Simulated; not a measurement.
# Ce3Bi3Na3, PBE: a self-consistent calculation at fixed positions

Program: an electronic-structure code (development build), plane waves with its own PAW datasets. The cell is a known structure type with other elements put in, then strained and with its atoms displaced. It was generated, and needn't be a real material.

## Input

Lengths are in Å, energies in eV and positions fractional. Keys for the starting density, mixing and convergence are left out.

```yaml
crystal:
  lattice:
    - [4.249072, 7.4806, -0.228231]
    - [-4.370398, 7.550648, -0.360184]
    - [0.078195, -0.201318, 4.818492]
  atoms:
    - { symbol: Ce, position: [0.397255, 0.5849, 0.957054] }
    - { symbol: Ce, position: [0.533185, 0.015096, 0.983578] }
    - { symbol: Ce, position: [0.005563, 0.408339, 0.976946] }
    - { symbol: Bi, position: [0.973059, 0.021737, 0.979008] }
    - { symbol: Na, position: [0.212897, 0.991259, 0.497108] }
    - { symbol: Na, position: [0.99313, 0.798739, 0.548238] }
    - { symbol: Na, position: [0.726647, 0.240429, 0.516971] }
    - { symbol: Bi, position: [0.65018, 0.688542, 0.478425] }
    - { symbol: Bi, position: [0.350032, 0.334268, 0.437297] }
kpoints:
  mp_grid: { grid: [3, 3, 4], shift: [0.0, 0.5, 0.5] }
magnetization:
  spin_polarized: false
scf:
  occupations: { method: fermi_dirac }
  lower_state_search: "off"
hamiltonian:
  pseudopotentials: { kind: paw }
  xc: pbe
basis:
  ecutwfc: 420
```

## Result

- Free energy: -61378.0104 eV per cell, -6819.7789 eV per atom (its zero depends on the PAW datasets)
- Energy extrapolated to zero smearing: -61377.3604 eV per cell
- Valence electrons: 108
- k-points at the start of the run: 18
- Spin: not polarised

Electrons near each atom are the smooth valence density's integral over a sphere (radii in Å: Ce 1.40, Bi 1.40, Na 1.40). The spheres may overlap, only waves up to 11 Å⁻¹ are summed, and the values aren't ionic charges.

| Atom | Electrons |
|---|---|
| Ce 1 | 9.25 |
| Ce 2 | 9.27 |
| Ce 3 | 9.23 |
| Bi 4 | 12.96 |
| Na 5 | 8.33 |
| Na 6 | 8.37 |
| Na 7 | 8.34 |
| Bi 8 | 12.89 |
| Bi 9 | 12.97 |

Long-wave Fourier components of the smooth valence density, as its integral over the cell times exp(-iG·r), in electrons:

| h k l | d, Å | Re | Im |
|---|---|---|---|
| 0 1 0 | 7.516 | 5.86 | -2.22 |
| 1 1 0 | 7.496 | 5.53 | 2.08 |
| 1 0 0 | 7.424 | -1.23 | -1.54 |
| 0 0 1 | 4.805 | -10.2 | 2.59 |
| 1 2 0 | 4.350 | 20.4 | -2.28 |
| 1 -1 0 | 4.308 | 17.8 | 1.25 |
| 2 1 0 | 4.296 | 19.3 | -0.65 |
| 1 1 -1 | 4.202 | 2.77 | -7.10 |
| 0 1 -1 | 4.178 | 8.30 | -6.38 |
| 1 0 -1 | 4.059 | 11.4 | -7.46 |
| 1 0 1 | 4.010 | 6.61 | 3.37 |
| 0 1 1 | 3.931 | 0.71 | -0.61 |
| 1 1 1 | 3.905 | 2.55 | 3.55 |
| 0 2 0 | 3.758 | 3.40 | 2.14 |

This state isn't known to be the ground state.
